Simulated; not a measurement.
# Bi2IO4, PBE: a self-consistent calculation at fixed positions

Program: an electronic-structure code (development build), plane waves with its own PAW datasets. The cell is a crystal's, with a point defect. It was generated, and needn't be a real material.

## Input

Lengths are in Å, energies in eV and positions fractional. Keys for the starting density, mixing and convergence are left out.

```yaml
crystal:
  lattice:
    - [3.88302, 0.004619, 0.007413]
    - [0.004619, 3.882828, 0.005921]
    - [0.018064, 0.014428, 9.483983]
  atoms:
    - { symbol: Bi, position: [0.497949, 0.508611, 0.739048] }
    - { symbol: Bi, position: [0.506035, 0.49159, 0.262294] }
    - { symbol: I, position: [0.000916, 0.98728, 0.502917] }
    - { symbol: O, position: [0.490492, 0.00038, 0.854976] }
    - { symbol: O, position: [0.991041, 0.504755, 0.850991] }
    - { symbol: O, position: [0.499557, 0.007629, 0.144848] }
    - { symbol: O, position: [0.990707, 0.502853, 0.146396] }
kpoints:
  mp_grid: { grid: [5, 5, 2], shift: [0.0, 0.0, 0.0] }
magnetization:
  spin_polarized: false
scf:
  occupations: { method: fermi_dirac, width: 0.0432 }
  lower_state_search: "off"
hamiltonian:
  pseudopotentials: { kind: paw }
  xc: pbe
basis:
  ecutwfc: 420
```

## Result

- Free energy: -34567.0041 eV per cell, -4938.1434 eV per atom (its zero depends on the PAW datasets)
- Energy extrapolated to zero smearing: -34566.9687 eV per cell
- Valence electrons: 71
- k-points at the start of the run: 26
- Spin: not polarised

Electrons near each atom are the smooth valence density's integral over a sphere (radii in Å: Bi 1.40, I 1.40, O 0.95). The spheres may overlap, only waves up to 11 Å⁻¹ are summed, and the values aren't ionic charges.

| Atom | Electrons |
|---|---|
| Bi 1 | 12.73 |
| Bi 2 | 12.72 |
| I 3 | 15.10 |
| O 4 | 5.41 |
| O 5 | 5.43 |
| O 6 | 5.41 |
| O 7 | 5.42 |

Long-wave Fourier components of the smooth valence density, as its integral over the cell times exp(-iG·r), in electrons:

| h k l | d, Å | Re | Im |
|---|---|---|---|
| 0 0 1 | 9.484 | -3.68 | 0.36 |
| 0 0 2 | 4.742 | -13.9 | -0.36 |
| 1 0 0 | 3.883 | -7.13 | 0.43 |
| 0 1 0 | 3.883 | -7.17 | 0.98 |
| 1 0 1 | 3.598 | -9.53 | 0.47 |
| 0 1 1 | 3.597 | -11.1 | -0.77 |
| 0 1 -1 | 3.590 | -8.70 | -1.12 |
| 1 0 -1 | 3.589 | -10.9 | -0.06 |
| 0 0 3 | 3.161 | -23.6 | 0.31 |
| 1 0 2 | 3.010 | 25.6 | -0.84 |
| 0 1 2 | 3.009 | 25.8 | 0.33 |
| 0 1 -2 | 3.000 | 26.0 | 1.24 |
| 1 0 -2 | 2.999 | 25.1 | 0.21 |
| 1 1 0 | 2.749 | 7.00 | 0.18 |

This state isn't known to be the ground state.
